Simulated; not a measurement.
# Bi9La3, r2SCAN: a self-consistent calculation at fixed positions

Program: an electronic-structure code (development build), plane waves with its own PAW datasets. The cell is disordered. It was generated, and needn't be a real material.

## Input

Lengths are in Å, energies in eV and positions fractional. Keys for the starting density, mixing and convergence are left out.

```yaml
crystal:
  lattice:
    - [7.087439, -0.753619, 0.436257]
    - [-0.935707, 7.395887, 0.473542]
    - [0.139015, 0.041167, 7.4918]
  atoms:
    - { symbol: Bi, position: [0.730697, 0.157795, 0.091908] }
    - { symbol: Bi, position: [0.966363, 0.813187, 0.752888] }
    - { symbol: Bi, position: [0.706182, 0.235689, 0.695638] }
    - { symbol: Bi, position: [0.569301, 0.558168, 0.832611] }
    - { symbol: Bi, position: [0.273602, 0.403849, 0.220025] }
    - { symbol: Bi, position: [0.694265, 0.792619, 0.486081] }
    - { symbol: La, position: [0.906749, 0.59745, 0.154979] }
    - { symbol: La, position: [0.15844, 0.233525, 0.84087] }
    - { symbol: Bi, position: [0.093014, 0.542523, 0.535732] }
    - { symbol: Bi, position: [0.377591, 0.880807, 0.831599] }
    - { symbol: Bi, position: [0.521809, 0.767782, 0.151313] }
    - { symbol: La, position: [0.361562, 0.040875, 0.422141] }
kpoints:
  mp_grid: { grid: [3, 3, 3], shift: [0.0, 0.0, 0.0] }
magnetization:
  spin_polarized: false
scf:
  occupations: { method: fermi_dirac, width: 0.0114 }
  lower_state_search: "off"
hamiltonian:
  pseudopotentials: { kind: paw }
  xc: r2scan
basis:
  ecutwfc: 500
```

## Result

- Free energy: -130493.9597 eV per cell, -10874.4966 eV per atom (its zero depends on the PAW datasets)
- Energy extrapolated to zero smearing: -130493.9585 eV per cell
- Valence electrons: 168
- k-points at the start of the run: 14
- Spin: not polarised

Electrons near each atom are the smooth valence density's integral over a sphere (radii in Å: Bi 1.40, La 1.40). The spheres may overlap, only waves up to 11 Å⁻¹ are summed, and the values aren't ionic charges.

| Atom | Electrons |
|---|---|
| Bi 1 | 12.96 |
| Bi 2 | 13.07 |
| Bi 3 | 12.91 |
| Bi 4 | 13.00 |
| Bi 5 | 13.05 |
| Bi 6 | 13.01 |
| La 7 | 8.21 |
| La 8 | 8.22 |
| Bi 9 | 12.99 |
| Bi 10 | 13.03 |
| Bi 11 | 13.10 |
| La 12 | 8.21 |

Long-wave Fourier components of the smooth valence density, as its integral over the cell times exp(-iG·r), in electrons:

| h k l | d, Å | Re | Im |
|---|---|---|---|
| 0 0 1 | 7.442 | 5.99 | 15.5 |
| 0 1 0 | 7.251 | -5.58 | 17.5 |
| 1 0 0 | 6.925 | -15.6 | 9.47 |
| 1 -1 0 | 5.712 | -8.33 | 13.4 |
| 0 1 1 | 5.434 | -2.31 | 1.09 |
| 1 0 1 | 5.333 | -17.9 | 9.62 |
| 0 1 -1 | 4.982 | 5.54 | -14.8 |
| 1 0 -1 | 4.842 | -6.32 | -4.46 |
| 1 -1 1 | 4.556 | 23.6 | 4.74 |
| 1 1 0 | 4.513 | -15.3 | 1.91 |
| 1 -1 -1 | 4.506 | -17.9 | 6.67 |
| 1 1 1 | 4.076 | 26.1 | 7.98 |
| 0 0 2 | 3.721 | -18.2 | -8.88 |
| 1 1 -1 | 3.673 | 12.5 | -33.2 |

This state isn't known to be the ground state.
